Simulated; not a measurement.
# Sn2, a composed functional: a self-consistent calculation at fixed positions

Program: an electronic-structure code (development build), plane waves with its own PAW datasets. The cell matches entry 7222459 of the Crystallography Open Database, at 1.027 times its volume per atom.

## Input

Lengths are in Å, energies in eV and positions fractional. Keys for the starting density, mixing and convergence are left out.

```yaml
crystal:
  lattice:
    - [0.0, 3.26173663, 3.26173663]
    - [3.26197875, 0.0, 3.26173663]
    - [3.26197875, 3.26173663, 0.0]
  atoms:
    - { symbol: Sn, position: [0.0, 0.0, 0.0] }
    - { symbol: Sn, position: [0.25, 0.25, 0.25] }
kpoints:
  mp_grid: { grid: [5, 5, 5], shift: [0.0, 0.0, 0.0] }
magnetization:
  spin_polarized: false
scf:
  occupations: { method: gaussian, width: 0.0147 }
  lower_state_search: "off"
hamiltonian:
  pseudopotentials: { kind: paw }
  xc: { exchange: { rpw86: 0.43, b88: 0.57 }, correlation: lyp }
basis:
  ecutwfc: 420
```

## Result

- Free energy: -12106.3123 eV per cell, -6053.1561 eV per atom (its zero depends on the PAW datasets)
- Energy extrapolated to zero smearing: -12106.3120 eV per cell
- Valence electrons: 28
- k-points at the start of the run: 18
- Spin: not polarised

Electrons near each atom are the smooth valence density's integral over a sphere (radii in Å: Sn 1.40). The spheres may overlap, only waves up to 11 Å⁻¹ are summed, and the values aren't ionic charges.

| Atom | Electrons |
|---|---|
| Sn 1 | 12.34 |
| Sn 2 | 12.34 |

Long-wave Fourier components of the smooth valence density, as its integral over the cell times exp(-iG·r), in electrons:

| h k l | d, Å | Re | Im |
|---|---|---|---|
| 0 0 1 | 3.766 | 9.70 | -9.70 |
| 0 1 0 | 3.766 | 9.70 | -9.70 |
| 1 0 0 | 3.766 | 9.70 | -9.70 |
| 1 1 1 | 3.766 | 9.70 | 9.70 |
| 1 0 -1 | 2.307 | 12.5 | 0.00 |
| 1 1 2 | 2.307 | 12.5 | 0.00 |
| 1 2 1 | 2.307 | 12.5 | 0.00 |
| 1 -1 0 | 2.307 | 12.5 | 0.00 |
| 0 1 -1 | 2.306 | 12.5 | 0.00 |
| 2 1 1 | 2.306 | 12.5 | 0.00 |
| 0 1 2 | 1.967 | 5.03 | 5.03 |
| 0 2 1 | 1.967 | 5.03 | 5.03 |
| 1 2 2 | 1.967 | 5.03 | -5.03 |
| 1 -1 -1 | 1.967 | 5.03 | 5.03 |

This state isn't known to be the ground state.
